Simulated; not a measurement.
# V2O4, r2SCAN: a self-consistent calculation at fixed positions

Program: an electronic-structure code (development build), plane waves with its own PAW datasets. The cell is a known structure type with other elements put in, at an estimated volume. It was generated, and needn't be a real material.

## Input

Lengths are in Å, energies in eV and positions fractional. Keys for the starting density, mixing and convergence are left out.

```yaml
crystal:
  lattice:
    - [4.55930575, 0.0, 0.0]
    - [0.0, 4.55930575, 0.0]
    - [0.0, 0.0, 2.99706728]
  atoms:
    - { symbol: V, position: [0.0, 0.0, 0.0], spin: 1.0 }
    - { symbol: V, position: [0.5, 0.5, 0.5], spin: 1.0 }
    - { symbol: O, position: [0.304, 0.304, 0.0] }
    - { symbol: O, position: [0.696, 0.696, 0.0] }
    - { symbol: O, position: [0.804, 0.196, 0.5] }
    - { symbol: O, position: [0.196, 0.804, 0.5] }
kpoints:
  mp_grid: { grid: [4, 4, 6], shift: [0.0, 0.0, 0.0] }
magnetization:
  spin_polarized: true
scf:
  occupations: { method: fermi_dirac, width: 0.091 }
hamiltonian:
  pseudopotentials: { kind: paw }
  xc: r2scan
basis:
  ecutwfc: 500
```

## Result

- Free energy: -8113.5498 eV per cell, -1352.2583 eV per atom (its zero depends on the PAW datasets)
- Energy extrapolated to zero smearing: -8113.4948 eV per cell
- Valence electrons: 50
- k-points at the start of the run: 24
- Spin: collinear
- Total spin moment of the cell: about 2.0 μB

Electrons near each atom are the smooth valence density's integral over a sphere (radii in Å: V 1.40, O 0.95). The spheres may overlap, only waves up to 11 Å⁻¹ are summed, and the values aren't ionic charges. The spin moments are the program's own, from other spheres that don't overlap.

| Atom | Electrons | Spin moment, μB |
|---|---|---|
| V 1 | 12.98 | 0.93 |
| V 2 | 12.98 | 0.93 |
| O 3 | 5.74 | -0.09 |
| O 4 | 5.74 | -0.09 |
| O 5 | 5.74 | -0.09 |
| O 6 | 5.74 | -0.09 |

Long-wave Fourier components of the smooth valence density, as its integral over the cell times exp(-iG·r), in electrons:

| h k l | d, Å | Re | Im |
|---|---|---|---|
| 1 1 0 | 3.224 | 19.1 | 0.00 |
| 1 -1 0 | 3.224 | 19.1 | 0.00 |
| 0 1 1 | 2.504 | 8.92 | 0.00 |
| 0 1 -1 | 2.504 | 8.92 | 0.00 |
| 1 0 1 | 2.504 | 8.92 | 0.00 |
| 1 0 -1 | 2.504 | 8.92 | 0.00 |
| 0 2 0 | 2.280 | 1.99 | 0.00 |
| 2 0 0 | 2.280 | 1.99 | 0.00 |
| 1 1 1 | 2.195 | -12.1 | 0.00 |
| 1 1 -1 | 2.195 | -12.1 | 0.00 |
| 1 -1 1 | 2.195 | 12.1 | 0.00 |
| 1 -1 -1 | 2.195 | 12.1 | 0.00 |
| 1 2 0 | 2.039 | 7.48 | 0.00 |
| 1 -2 0 | 2.039 | -7.48 | 0.00 |

This state isn't known to be the ground state.
